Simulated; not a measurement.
# F4K2Zr, PBE: a self-consistent calculation at fixed positions

Program: an electronic-structure code (development build), plane waves with its own PAW datasets. The cell is a known structure type with other elements put in, then strained and with its atoms displaced. It was generated, and needn't be a real material.

## Input

Lengths are in Å, energies in eV and positions fractional. Keys for the starting density, mixing and convergence are left out.

```yaml
crystal:
  lattice:
    - [0.162418, 4.338304, 0.068688]
    - [4.097568, 0.162418, -0.064513]
    - [2.234231, 2.139377, -7.241756]
  atoms:
    - { symbol: F, position: [0.197426, 0.18331, 0.63283] }
    - { symbol: F, position: [0.803838, 0.772006, 0.351786] }
    - { symbol: K, position: [0.375054, 0.314644, 0.315988] }
    - { symbol: K, position: [0.644056, 0.727829, 0.70486] }
    - { symbol: Zr, position: [0.990155, 0.98196, 0.027229] }
    - { symbol: F, position: [0.451935, 0.98832, 0.044082] }
    - { symbol: F, position: [0.067817, 0.516263, 0.00531] }
kpoints:
  mp_grid: { grid: [4, 5, 3], shift: [0.5, 0.0, 0.0] }
magnetization:
  spin_polarized: false
scf:
  occupations: { method: fermi_dirac }
  lower_state_search: "off"
hamiltonian:
  pseudopotentials: { kind: paw }
  xc: pbe
basis:
  ecutwfc: 420
```

## Result

- Free energy: -10498.6423 eV per cell, -1499.8060 eV per atom (its zero depends on the PAW datasets)
- Energy extrapolated to zero smearing: -10498.5485 eV per cell
- Valence electrons: 58
- k-points at the start of the run: 30
- Spin: not polarised

Electrons near each atom are the smooth valence density's integral over a sphere (radii in Å: F 0.96, K 1.40, Zr 1.40). The spheres may overlap, only waves up to 11 Å⁻¹ are summed, and the values aren't ionic charges.

| Atom | Electrons |
|---|---|
| F 1 | 6.66 |
| F 2 | 6.67 |
| K 3 | 7.90 |
| K 4 | 7.84 |
| Zr 5 | 10.32 |
| F 6 | 6.74 |
| F 7 | 6.78 |

Long-wave Fourier components of the smooth valence density, as its integral over the cell times exp(-iG·r), in electrons:

| h k l | d, Å | Re | Im |
|---|---|---|---|
| 0 0 1 | 7.238 | 9.29 | -3.85 |
| 1 0 0 | 4.184 | 3.36 | -3.44 |
| 1 0 1 | 4.109 | 7.70 | -2.62 |
| 0 1 1 | 3.967 | 4.73 | 2.48 |
| 0 1 0 | 3.901 | 7.69 | 2.78 |
| 0 0 2 | 3.619 | 6.44 | -5.01 |
| 1 0 -1 | 3.276 | 6.18 | -3.18 |
| 1 0 2 | 3.170 | 4.50 | -6.05 |
| 0 1 2 | 3.169 | 2.99 | -8.07 |
| 1 1 1 | 3.094 | 16.5 | 1.87 |
| 0 1 -1 | 3.071 | 5.61 | 2.36 |
| 1 -1 0 | 2.862 | 14.7 | -0.71 |
| 1 1 2 | 2.845 | -9.46 | 2.37 |
| 1 1 0 | 2.844 | -17.7 | 1.55 |

This state isn't known to be the ground state.
